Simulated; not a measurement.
# Fe2C2O6, PBE +U: a self-consistent calculation at fixed positions

Program: an electronic-structure code (development build), plane waves with its own PAW datasets. The cell is strained, with displaced atoms. It was generated, and needn't be a real material.

## Input

Lengths are in Å, energies in eV and positions fractional. Keys for the starting density, mixing and convergence are left out.

```yaml
crystal:
  lattice:
    - [4.443305, 0.055414, 0.023067]
    - [-2.173663, 3.671373, 0.001225]
    - [-2.183285, 1.219607, 4.072604]
  atoms:
    - { symbol: Fe, position: [0.94506, 0.953941, 0.978815], spin: 4.0 }
    - { symbol: Fe, position: [0.482861, 0.510514, 0.499521], spin: 4.0 }
    - { symbol: C, position: [0.254872, 0.723021, 0.78488], spin: 0.0 }
    - { symbol: C, position: [0.722079, 0.236962, 0.236461], spin: 0.0 }
    - { symbol: O, position: [0.501891, 0.715072, 0.725364], spin: 0.0 }
    - { symbol: O, position: [0.244684, 0.037646, 0.75773], spin: 0.0 }
    - { symbol: O, position: [0.951484, 0.447508, 0.77361], spin: 0.0 }
    - { symbol: O, position: [0.45711, 0.246293, 0.250594], spin: 0.0 }
    - { symbol: O, position: [0.766825, 0.964832, 0.244819], spin: 0.0 }
    - { symbol: O, position: [0.00892, 0.525912, 0.225248], spin: 0.0 }
kpoints:
  mp_grid: { grid: [5, 5, 5], shift: [0.0, 0.0, 0.5] }
magnetization:
  spin_polarized: true
scf:
  occupations: { method: fermi_dirac }
hamiltonian:
  pseudopotentials: { kind: paw }
  xc: pbe
  hubbard:
    projectors: all-electron-ortho-atomic
    sites: [{ species: Fe, l: d, u: 1.91, j: 0.81 }]
basis:
  ecutwfc: 420
```

## Result

- Free energy: -12857.0287 eV per cell, -1285.7029 eV per atom (its zero depends on the PAW datasets)
- Energy extrapolated to zero smearing: -12857.0274 eV per cell
- Valence electrons: 76
- k-points at the start of the run: 63
- Spin: collinear
- Total spin moment of the cell: about 0.0 μB

Electrons near each atom are the smooth valence density's integral over a sphere (radii in Å: Fe 1.40, C 1.06, O 0.95). The spheres may overlap, only waves up to 11 Å⁻¹ are summed, and the values aren't ionic charges. The spin moments are the program's own, from other spheres that don't overlap.

| Atom | Electrons | Spin moment, μB |
|---|---|---|
| Fe 1 | 17.87 | -0.03 |
| Fe 2 | 17.89 | 0.03 |
| C 3 | 6.08 | 0.01 |
| C 4 | 6.54 | 0.00 |
| O 5 | 6.30 | 0.00 |
| O 6 | 6.09 | -0.01 |
| O 7 | 6.12 | 0.00 |
| O 8 | 6.14 | 0.00 |
| O 9 | 6.19 | 0.01 |
| O 10 | 6.22 | 0.00 |

Long-wave Fourier components of the smooth valence density, as its integral over the cell times exp(-iG·r), in electrons:

| h k l | d, Å | Re | Im |
|---|---|---|---|
| 0 0 1 | 4.080 | 1.85 | 1.57 |
| 1 0 0 | 3.687 | -0.51 | 2.81 |
| 1 -1 -1 | 3.594 | -0.66 | -3.55 |
| 0 1 0 | 3.534 | -1.57 | 3.37 |
| 1 0 -1 | 3.241 | 14.9 | 3.85 |
| 1 -1 0 | 3.215 | 14.9 | 2.50 |
| 0 1 1 | 3.175 | 12.7 | 2.14 |
| 1 0 1 | 2.411 | 28.5 | 5.26 |
| 1 -1 -2 | 2.368 | 23.8 | 0.48 |
| 0 1 -1 | 2.350 | 25.3 | 1.50 |
| 2 -1 -1 | 2.221 | 9.92 | 4.76 |
| 1 1 0 | 2.179 | 11.7 | 5.04 |
| 1 -2 -1 | 2.133 | 10.4 | -0.77 |
| 1 -1 1 | 2.058 | -2.22 | -0.57 |

This state isn't known to be the ground state.
